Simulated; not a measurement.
# Ir2CB2Ce, PBE +U: a self-consistent calculation at fixed positions

Program: an electronic-structure code (development build), plane waves with its own PAW datasets. The cell is strained, with displaced atoms. It was generated, and needn't be a real material.

## Input

Lengths are in Å, energies in eV and positions fractional. Keys for the starting density, mixing and convergence are left out.

```yaml
crystal:
  lattice:
    - [0.000367, 3.831604, -0.000167]
    - [3.831834, 0.000367, -0.000976]
    - [1.917413, 1.916209, -5.15635]
  atoms:
    - { symbol: Ir, position: [0.76758, 0.284664, 0.508996], spin: 1.0 }
    - { symbol: Ir, position: [0.231975, 0.738282, 0.499241], spin: 1.0 }
    - { symbol: C, position: [0.970235, 0.991235, 0.001551] }
    - { symbol: B, position: [0.164492, 0.143007, 0.714991] }
    - { symbol: B, position: [0.84974, 0.86675, 0.275927] }
    - { symbol: Ce, position: [0.524398, 0.455949, 0.001826], spin: 1.0 }
kpoints:
  mp_grid: { grid: [5, 5, 4], shift: [0.0, 0.0, 0.0] }
magnetization:
  spin_polarized: true
scf:
  occupations: { method: tetrahedron }
hamiltonian:
  pseudopotentials: { kind: paw }
  xc: pbe
  hubbard:
    projectors: all-electron-ortho-atomic
    sites: [{ species: Ce, l: f, u_eff: 3.08 }]
basis:
  ecutwfc: 420
```

## Result

- Free energy: -31010.8397 eV per cell, -5168.4733 eV per atom (its zero depends on the PAW datasets)
- Valence electrons: 56
- k-points at the start of the run: 51
- Spin: collinear
- Total spin moment of the cell: about 0.8 μB

Electrons near each atom are the smooth valence density's integral over a sphere (radii in Å: Ir 1.40, C 1.06, B 1.15, Ce 1.40). The spheres may overlap, only waves up to 11 Å⁻¹ are summed, and the values aren't ionic charges. The spin moments are the program's own, from other spheres that don't overlap.

| Atom | Electrons | Spin moment, μB |
|---|---|---|
| Ir 1 | 16.42 | -0.02 |
| Ir 2 | 16.41 | -0.02 |
| C 3 | 4.32 | -0.03 |
| B 4 | 3.56 | 0.00 |
| B 5 | 3.64 | 0.00 |
| Ce 6 | 9.41 | 0.82 |

Eigenvalues of the Hubbard occupation matrices (spin up; spin down):

- Ce 6 4f: 0.01 0.01 0.01 0.01 0.02 0.04 0.88; 0.01 0.01 0.01 0.01 0.01 0.02 0.03

Long-wave Fourier components of the smooth valence density, as its integral over the cell times exp(-iG·r), in electrons:

| h k l | d, Å | Re | Im |
|---|---|---|---|
| 0 0 1 | 5.156 | -17.1 | 0.57 |
| 0 1 1 | 3.592 | 3.34 | -1.87 |
| 1 0 1 | 3.592 | -3.89 | 1.54 |
| 1 0 0 | 3.592 | 1.39 | 1.38 |
| 0 1 0 | 3.591 | -4.01 | -1.31 |
| 1 1 1 | 2.710 | -8.81 | 2.49 |
| 1 -1 0 | 2.709 | -9.90 | -2.68 |
| 0 0 2 | 2.578 | 20.1 | -1.13 |
| 0 1 2 | 2.559 | -6.40 | -0.40 |
| 1 0 2 | 2.559 | -0.09 | 0.74 |
| 1 0 -1 | 2.558 | -4.56 | 1.00 |
| 0 1 -1 | 2.558 | -1.02 | -0.77 |
| 1 1 2 | 2.399 | 18.8 | -1.09 |
| 1 -1 -1 | 2.398 | 19.0 | 0.69 |

This state isn't known to be the ground state. An open f shell has many self-consistent states, and a run often ends in a higher one.
